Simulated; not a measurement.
# Ba4Ca2Be4, PBE: a self-consistent calculation at fixed positions

Program: an electronic-structure code (development build), plane waves with its own PAW datasets. The cell is a known structure type with other elements put in, at an estimated volume. It was generated, and needn't be a real material.

## Input

Lengths are in Å, energies in eV and positions fractional. Keys for the starting density, mixing and convergence are left out.

```yaml
crystal:
  lattice:
    - [4.628007, 0.0, 0.0]
    - [0.0, 4.628007, 0.0]
    - [0.0, 0.0, 11.420356]
  atoms:
    - { symbol: Ba, position: [0.25, 0.25, 0.368] }
    - { symbol: Ba, position: [0.75, 0.75, 0.632] }
    - { symbol: Ca, position: [0.25, 0.25, 0.749] }
    - { symbol: Ca, position: [0.75, 0.75, 0.251] }
    - { symbol: Be, position: [0.25, 0.25, 0.108] }
    - { symbol: Be, position: [0.75, 0.75, 0.892] }
    - { symbol: Ba, position: [0.75, 0.25, 0.0] }
    - { symbol: Ba, position: [0.25, 0.75, 0.0] }
    - { symbol: Be, position: [0.75, 0.25, 0.5] }
    - { symbol: Be, position: [0.25, 0.75, 0.5] }
kpoints:
  mp_grid: { grid: [4, 4, 2], shift: [0.5, 0.5, 0.0] }
magnetization:
  spin_polarized: false
scf:
  occupations: { method: gaussian, width: 0.013 }
  lower_state_search: "off"
hamiltonian:
  pseudopotentials: { kind: paw }
  xc: pbe
basis:
  ecutwfc: 420
```

## Result

- Free energy: -27791.5963 eV per cell, -2779.1596 eV per atom (its zero depends on the PAW datasets)
- Energy extrapolated to zero smearing: -27791.5949 eV per cell
- Valence electrons: 68
- k-points at the start of the run: 6
- Spin: not polarised

Electrons near each atom are the smooth valence density's integral over a sphere (radii in Å: Ba 1.40, Ca 1.40, Be 1.31). The spheres may overlap, only waves up to 11 Å⁻¹ are summed, and the values aren't ionic charges.

| Atom | Electrons |
|---|---|
| Ba 1 | 7.57 |
| Ba 2 | 7.57 |
| Ca 3 | 8.40 |
| Ca 4 | 8.40 |
| Be 5 | 1.92 |
| Be 6 | 1.92 |
| Ba 7 | 7.71 |
| Ba 8 | 7.71 |
| Be 9 | 1.62 |
| Be 10 | 1.62 |

Long-wave Fourier components of the smooth valence density, as its integral over the cell times exp(-iG·r), in electrons:

| h k l | d, Å | Re | Im |
|---|---|---|---|
| 0 0 1 | 11.420 | 5.03 | 0.00 |
| 0 0 2 | 5.710 | 0.55 | 0.00 |
| 0 1 1 | 4.289 | 4.34 | 0.00 |
| 0 1 -1 | 4.289 | -4.34 | 0.00 |
| 1 0 1 | 4.289 | 4.34 | 0.00 |
| 1 0 -1 | 4.289 | -4.34 | 0.00 |
| 0 0 3 | 3.807 | 15.0 | 0.00 |
| 0 1 2 | 3.595 | 7.11 | 0.00 |
| 0 1 -2 | 3.595 | -7.11 | 0.00 |
| 1 0 2 | 3.595 | 7.11 | 0.00 |
| 1 0 -2 | 3.595 | -7.11 | 0.00 |
| 1 1 0 | 3.272 | -12.0 | 0.00 |
| 1 -1 0 | 3.272 | 12.0 | 0.00 |
| 1 1 1 | 3.146 | 10.2 | 0.00 |

This state isn't known to be the ground state.
